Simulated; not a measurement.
# S4Ag4Cu4, PBE: a self-consistent calculation at fixed positions

Program: an electronic-structure code (development build), plane waves with its own PAW datasets. The cell is a known structure type with other elements put in, at an estimated volume. It was generated, and needn't be a real material.

## Input

Lengths are in Å, energies in eV and positions fractional. Keys for the starting density, mixing and convergence are left out.

```yaml
crystal:
  lattice:
    - [6.77874, 0.0, 0.0]
    - [0.0, 4.205202, 0.0]
    - [0.0, 0.0, 7.879937]
  atoms:
    - { symbol: S, position: [0.3179, 0.25, 0.1048] }
    - { symbol: S, position: [0.1821, 0.75, 0.6048] }
    - { symbol: S, position: [0.8179, 0.25, 0.3952] }
    - { symbol: S, position: [0.6821, 0.75, 0.8952] }
    - { symbol: Ag, position: [0.6706, 0.25, 0.0822] }
    - { symbol: Ag, position: [0.8294, 0.75, 0.5822] }
    - { symbol: Ag, position: [0.1706, 0.25, 0.4178] }
    - { symbol: Ag, position: [0.3294, 0.75, 0.9178] }
    - { symbol: Cu, position: [0.5005, 0.25, 0.6772] }
    - { symbol: Cu, position: [0.9995, 0.75, 0.1772] }
    - { symbol: Cu, position: [0.0005, 0.25, 0.8228] }
    - { symbol: Cu, position: [0.4995, 0.75, 0.3228] }
kpoints:
  mp_grid: { grid: [3, 4, 3], shift: [0.5, 0.0, 0.5] }
magnetization:
  spin_polarized: false
scf:
  occupations: { method: fermi_dirac, width: 0.0626 }
  lower_state_search: "off"
hamiltonian:
  pseudopotentials: { kind: paw }
  xc: pbe
basis:
  ecutwfc: 420
```

## Result

- Free energy: -60466.1111 eV per cell, -5038.8426 eV per atom (its zero depends on the PAW datasets)
- Energy extrapolated to zero smearing: -60466.0916 eV per cell
- Valence electrons: 176
- k-points at the start of the run: 12
- Spin: not polarised

Electrons near each atom are the smooth valence density's integral over a sphere (radii in Å: S 1.32, Ag 1.40, Cu 1.40). The spheres may overlap, only waves up to 11 Å⁻¹ are summed, and the values aren't ionic charges.

| Atom | Electrons |
|---|---|
| S 1 | 5.29 |
| S 2 | 5.29 |
| S 3 | 5.29 |
| S 4 | 5.29 |
| Ag 5 | 18.13 |
| Ag 6 | 18.13 |
| Ag 7 | 18.13 |
| Ag 8 | 18.13 |
| Cu 9 | 17.95 |
| Cu 10 | 17.95 |
| Cu 11 | 17.95 |
| Cu 12 | 17.95 |

Long-wave Fourier components of the smooth valence density, as the integral over the cell of the density times exp(-iG·r), in electrons:

| h k l | d, Å | Re | Im |
|---|---|---|---|
| 1 0 1 | 5.139 | -2.79 | 0.00 |
| 1 0 -1 | 5.139 | -2.79 | 0.00 |
| 0 0 2 | 3.940 | -5.19 | 0.00 |
| 0 1 1 | 3.710 | 19.6 | 0.00 |
| 0 1 -1 | 3.710 | -19.6 | 0.00 |
| 1 0 2 | 3.406 | 30.4 | 0.00 |
| 1 0 -2 | 3.406 | -30.4 | 0.00 |
| 2 0 0 | 3.389 | 23.3 | 0.00 |
| 1 1 1 | 3.254 | 32.1 | 0.00 |
| 1 1 -1 | 3.254 | 32.1 | 0.00 |
| 1 -1 1 | 3.254 | -32.1 | 0.00 |
| 1 -1 -1 | 3.254 | -32.1 | 0.00 |
| 2 0 1 | 3.114 | -16.1 | 0.00 |
| 2 0 -1 | 3.114 | 16.1 | 0.00 |

This state isn't known to be the ground state.
